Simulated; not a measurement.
# Ni6Lu8, r2SCAN: a self-consistent calculation at fixed positions

Program: an electronic-structure code (development build), plane waves with its own PAW datasets. The cell is a known structure type with other elements put in, at an estimated volume. It was generated, and needn't be a real material.

## Input

Lengths are in Å, energies in eV and positions fractional. Keys for the starting density, mixing and convergence are left out.

```yaml
crystal:
  lattice:
    - [0.0, 5.35920643, 5.35920643]
    - [5.35920643, 0.0, 5.35920643]
    - [5.35920643, 5.35920643, 0.0]
  atoms:
    - { symbol: Ni, position: [0.125, 0.125, 0.125] }
    - { symbol: Ni, position: [0.875, 0.875, 0.875] }
    - { symbol: Ni, position: [0.5, 0.5, 0.5] }
    - { symbol: Ni, position: [0.0, 0.5, 0.5] }
    - { symbol: Ni, position: [0.5, 0.5, 0.0] }
    - { symbol: Ni, position: [0.5, 0.0, 0.5] }
    - { symbol: Lu, position: [0.2551, 0.2551, 0.2551] }
    - { symbol: Lu, position: [0.2653, 0.7449, 0.7449] }
    - { symbol: Lu, position: [0.2551, 0.2551, 0.7347] }
    - { symbol: Lu, position: [0.7449, 0.2653, 0.7449] }
    - { symbol: Lu, position: [0.7347, 0.2551, 0.2551] }
    - { symbol: Lu, position: [0.7449, 0.7449, 0.7449] }
    - { symbol: Lu, position: [0.2551, 0.7347, 0.2551] }
    - { symbol: Lu, position: [0.7449, 0.7449, 0.2653] }
kpoints:
  mp_grid: { grid: [3, 3, 3], shift: [0.0, 0.0, 0.0] }
magnetization:
  spin_polarized: false
scf:
  occupations: { method: methfessel_paxton, width: 0.0157 }
  lower_state_search: "off"
hamiltonian:
  pseudopotentials: { kind: paw }
  xc: r2scan
basis:
  ecutwfc: 500
```

## Result

- Free energy: -153020.8904 eV per cell, -10930.0636 eV per atom (its zero depends on the PAW datasets)
- Energy extrapolated to zero smearing: -153020.8899 eV per cell
- Valence electrons: 308
- k-points at the start of the run: 4
- Spin: not polarised

Electrons near each atom are the smooth valence density's integral over a sphere (radii in Å: Ni 1.38, Lu 1.40). The spheres may overlap, only waves up to 11 Å⁻¹ are summed, and the values aren't ionic charges.

| Atom | Electrons |
|---|---|
| Ni 1 | 18.02 |
| Ni 2 | 18.02 |
| Ni 3 | 17.95 |
| Ni 4 | 17.95 |
| Ni 5 | 17.95 |
| Ni 6 | 17.95 |
| Lu 7 | 23.03 |
| Lu 8 | 23.03 |
| Lu 9 | 23.03 |
| Lu 10 | 23.03 |
| Lu 11 | 23.03 |
| Lu 12 | 23.03 |
| Lu 13 | 23.03 |
| Lu 14 | 23.03 |

Long-wave Fourier components of the smooth valence density, as its integral over the cell times exp(-iG·r), in electrons:

| h k l | d, Å | Re | Im |
|---|---|---|---|
| 0 0 1 | 6.188 | -18.5 | 0.00 |
| 0 1 0 | 6.188 | -18.5 | 0.00 |
| 1 0 0 | 6.188 | -18.5 | 0.00 |
| 1 1 1 | 6.188 | 18.5 | 0.00 |
| 0 1 -1 | 3.789 | 30.9 | 0.00 |
| 1 0 -1 | 3.789 | 30.9 | 0.00 |
| 1 1 2 | 3.789 | -30.9 | 0.00 |
| 1 2 1 | 3.789 | -30.9 | 0.00 |
| 1 -1 0 | 3.789 | 30.9 | 0.00 |
| 2 1 1 | 3.789 | -30.9 | 0.00 |
| 0 1 2 | 3.232 | -46.0 | 0.00 |
| 0 2 1 | 3.232 | -46.0 | 0.00 |
| 1 0 2 | 3.232 | -46.0 | 0.00 |
| 1 1 -1 | 3.232 | 46.0 | 0.00 |

This state isn't known to be the ground state.
